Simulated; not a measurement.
# Cl4S4Hg6, a composed functional: a self-consistent calculation at fixed positions

Program: an electronic-structure code (development build), plane waves with its own PAW datasets. The cell is strained, with displaced atoms. It was generated, and needn't be a real material.

## Input

Lengths are in Å, energies in eV and positions fractional. Keys for the starting density, mixing and convergence are left out.

```yaml
crystal:
  lattice:
    - [-4.37075, 4.28974, 4.421089]
    - [4.296632, -4.297629, 4.354861]
    - [4.462112, 4.388992, -4.428978]
  atoms:
    - { symbol: Cl, position: [0.038475, 0.039775, 0.040861] }
    - { symbol: Cl, position: [0.523121, 0.020328, 0.481922] }
    - { symbol: Cl, position: [0.418241, 0.471399, 0.978135] }
    - { symbol: Cl, position: [0.019049, 0.479062, 0.515759] }
    - { symbol: S, position: [0.536294, 0.544397, 0.541974] }
    - { symbol: S, position: [0.50875, 0.018861, 0.977021] }
    - { symbol: S, position: [0.954219, 0.483926, 0.010841] }
    - { symbol: S, position: [0.981866, 0.946362, 0.483884] }
    - { symbol: Hg, position: [0.239936, 0.543333, 0.288984] }
    - { symbol: Hg, position: [0.752926, 0.948389, 0.208046] }
    - { symbol: Hg, position: [0.332084, 0.252242, 0.533699] }
    - { symbol: Hg, position: [0.197135, 0.748766, 0.952748] }
    - { symbol: Hg, position: [0.533562, 0.316846, 0.260278] }
    - { symbol: Hg, position: [0.952771, 0.21195, 0.724995] }
kpoints:
  mp_grid: { grid: [3, 3, 3], shift: [0.0, 0.5, 0.0] }
magnetization:
  spin_polarized: false
scf:
  occupations: { method: fermi_dirac }
  lower_state_search: "off"
hamiltonian:
  pseudopotentials: { kind: paw }
  xc: { exchange: rpbe, correlation: vwn5 }
basis:
  ecutwfc: 420
```

## Result

- Free energy: -91639.1593 eV per cell, -6545.6542 eV per atom (its zero depends on the PAW datasets)
- Energy extrapolated to zero smearing: -91639.1593 eV per cell
- Valence electrons: 172
- k-points at the start of the run: 14
- Spin: not polarised

Electrons near each atom are the smooth valence density's integral over a sphere (radii in Å: Cl 1.28, S 1.32, Hg 1.40). The spheres may overlap, only waves up to 11 Å⁻¹ are summed, and the values aren't ionic charges.

| Atom | Electrons |
|---|---|
| Cl 1 | 6.27 |
| Cl 2 | 6.30 |
| Cl 3 | 6.28 |
| Cl 4 | 6.27 |
| S 5 | 5.71 |
| S 6 | 5.40 |
| S 7 | 5.51 |
| S 8 | 5.52 |
| Hg 9 | 18.77 |
| Hg 10 | 18.76 |
| Hg 11 | 18.70 |
| Hg 12 | 18.56 |
| Hg 13 | 18.73 |
| Hg 14 | 18.67 |

Long-wave Fourier components of the smooth valence density, as its integral over the cell times exp(-iG·r), in electrons:

| h k l | d, Å | Re | Im |
|---|---|---|---|
| 1 0 -1 | 6.251 | 5.59 | -26.2 |
| 0 0 1 | 6.229 | -3.95 | -25.0 |
| 0 1 -1 | 6.175 | -0.95 | 25.7 |
| 1 0 0 | 6.165 | -1.27 | -23.9 |
| 0 1 0 | 6.147 | -3.80 | -25.0 |
| 1 -1 0 | 6.100 | 1.32 | 20.9 |
| 1 1 -1 | 4.388 | -24.7 | -3.66 |
| 1 -1 -1 | 4.378 | -21.5 | 7.32 |
| 1 -1 1 | 4.339 | -20.7 | -4.45 |
| 1 0 -2 | 3.618 | -19.4 | -25.6 |
| 1 1 -2 | 3.609 | -8.45 | -24.4 |
| 0 1 -2 | 3.591 | 18.1 | 28.6 |
| 2 0 -1 | 3.580 | 6.24 | -35.6 |
| 0 1 1 | 3.575 | 13.8 | 33.4 |

This state isn't known to be the ground state.
